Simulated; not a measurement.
# Ce4Si2, PBE: a self-consistent calculation at fixed positions

Program: an electronic-structure code (development build), plane waves with its own PAW datasets. The cell is a known structure type with other elements put in, then strained and with its atoms displaced. It was generated, and needn't be a real material.

## Input

Lengths are in Å, energies in eV and positions fractional. Keys for the starting density, mixing and convergence are left out.

```yaml
crystal:
  lattice:
    - [0.016508, 4.470592, -0.124934]
    - [4.576532, 0.016508, 0.16608]
    - [1.991427, 2.473055, -8.059275]
  atoms:
    - { symbol: Ce, position: [0.496849, 0.990499, 0.998528] }
    - { symbol: Ce, position: [0.009403, 0.515728, 0.988351] }
    - { symbol: Ce, position: [0.328244, 0.325842, 0.340101] }
    - { symbol: Ce, position: [0.677912, 0.649414, 0.648252] }
    - { symbol: Si, position: [0.147817, 0.12225, 0.762624] }
    - { symbol: Si, position: [0.875498, 0.868076, 0.256488] }
kpoints:
  mp_grid: { grid: [4, 4, 3], shift: [0.0, 0.5, 0.0] }
magnetization:
  spin_polarized: false
scf:
  occupations: { method: fermi_dirac }
  lower_state_search: "off"
hamiltonian:
  pseudopotentials: { kind: paw }
  xc: pbe
basis:
  ecutwfc: 420
```

## Result

- Free energy: -27576.3799 eV per cell, -4596.0633 eV per atom (its zero depends on the PAW datasets)
- Energy extrapolated to zero smearing: -27575.9992 eV per cell
- Valence electrons: 56
- k-points at the start of the run: 24
- Spin: not polarised

Electrons near each atom are the smooth valence density's integral over a sphere (radii in Å: Ce 1.40, Si 1.40). The spheres may overlap, only waves up to 11 Å⁻¹ are summed, and the values aren't ionic charges.

| Atom | Electrons |
|---|---|
| Ce 1 | 9.56 |
| Ce 2 | 9.56 |
| Ce 3 | 9.27 |
| Ce 4 | 9.28 |
| Si 5 | 3.31 |
| Si 6 | 3.23 |

Long-wave Fourier components of the smooth valence density, as its integral over the cell times exp(-iG·r), in electrons:

| h k l | d, Å | Re | Im |
|---|---|---|---|
| 0 0 1 | 8.054 | 9.19 | 0.42 |
| 0 1 0 | 4.482 | -4.55 | 0.72 |
| 1 0 1 | 4.367 | -3.47 | -0.75 |
| 0 1 1 | 4.310 | -2.53 | -0.08 |
| 1 0 0 | 4.241 | -3.67 | -0.67 |
| 0 0 2 | 4.027 | 4.55 | 1.33 |
| 0 1 -1 | 3.614 | 9.50 | 1.63 |
| 1 0 2 | 3.533 | 9.43 | 1.34 |
| 0 1 2 | 3.358 | 8.52 | 1.99 |
| 1 0 -1 | 3.341 | 8.40 | -1.36 |
| 1 1 1 | 3.209 | 2.57 | 0.65 |
| 1 -1 0 | 3.176 | 2.46 | -1.23 |
| 1 -1 1 | 3.052 | -13.7 | -0.15 |
| 1 1 0 | 2.993 | -13.8 | 0.10 |

This state isn't known to be the ground state.
